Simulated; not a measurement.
# HfSnPt, r2SCAN: a self-consistent calculation at fixed positions

Program: an electronic-structure code (development build), plane waves with its own PAW datasets. The cell is a crystal's, with a point defect. It was generated, and needn't be a real material.

## Input

Lengths are in Å, energies in eV and positions fractional. Keys for the starting density, mixing and convergence are left out.

```yaml
crystal:
  lattice:
    - [0.085583, 2.962751, 3.1875]
    - [3.161518, 0.090887, 3.182196]
    - [3.305475, 3.101404, -0.05307]
  atoms:
    - { symbol: Hf, position: [0.542201, 0.493361, 0.521911] }
    - { symbol: Sn, position: [0.935585, 0.998592, 0.071718] }
    - { symbol: Pt, position: [0.241831, 0.315985, 0.27256] }
kpoints:
  mp_grid: { grid: [5, 5, 5], shift: [0.0, 0.0, 0.5] }
magnetization:
  spin_polarized: false
scf:
  occupations: { method: fermi_dirac, width: 0.0249 }
  lower_state_search: "off"
hamiltonian:
  pseudopotentials: { kind: paw }
  xc: r2scan
basis:
  ecutwfc: 500
```

## Result

- Free energy: -34310.0250 eV per cell, -11436.6750 eV per atom (its zero depends on the PAW datasets)
- Energy extrapolated to zero smearing: -34310.0250 eV per cell
- Valence electrons: 58
- k-points at the start of the run: 63
- Spin: not polarised

Electrons near each atom are the smooth valence density's integral over a sphere (radii in Å: Hf 1.40, Sn 1.40, Pt 1.40). The spheres may overlap, only waves up to 11 Å⁻¹ are summed, and the values aren't ionic charges.

| Atom | Electrons |
|---|---|
| Hf 1 | 24.12 |
| Sn 2 | 12.73 |
| Pt 3 | 17.57 |

Long-wave Fourier components of the smooth valence density, as the integral over the cell of the density times exp(-iG·r), in electrons:

| h k l | d, Å | Re | Im |
|---|---|---|---|
| 0 0 1 | 3.738 | -12.6 | -14.3 |
| 1 1 1 | 3.657 | -2.50 | 17.7 |
| 1 0 0 | 3.516 | -9.21 | -3.75 |
| 0 1 0 | 3.512 | -14.9 | -12.1 |
| 1 1 0 | 3.211 | 14.8 | 3.53 |
| 0 1 1 | 3.184 | 16.0 | 0.70 |
| 1 0 1 | 2.980 | 13.2 | -6.17 |
| 1 0 -1 | 2.281 | 25.5 | 4.38 |
| 1 1 2 | 2.261 | 23.7 | -14.1 |
| 1 2 1 | 2.241 | 23.7 | -10.5 |
| 0 1 -1 | 2.200 | 25.7 | 3.03 |
| 2 1 1 | 2.169 | 22.6 | -8.81 |
| 1 -1 0 | 2.099 | 23.4 | 1.34 |
| 0 1 2 | 1.964 | -4.49 | 3.37 |

This state isn't known to be the ground state.
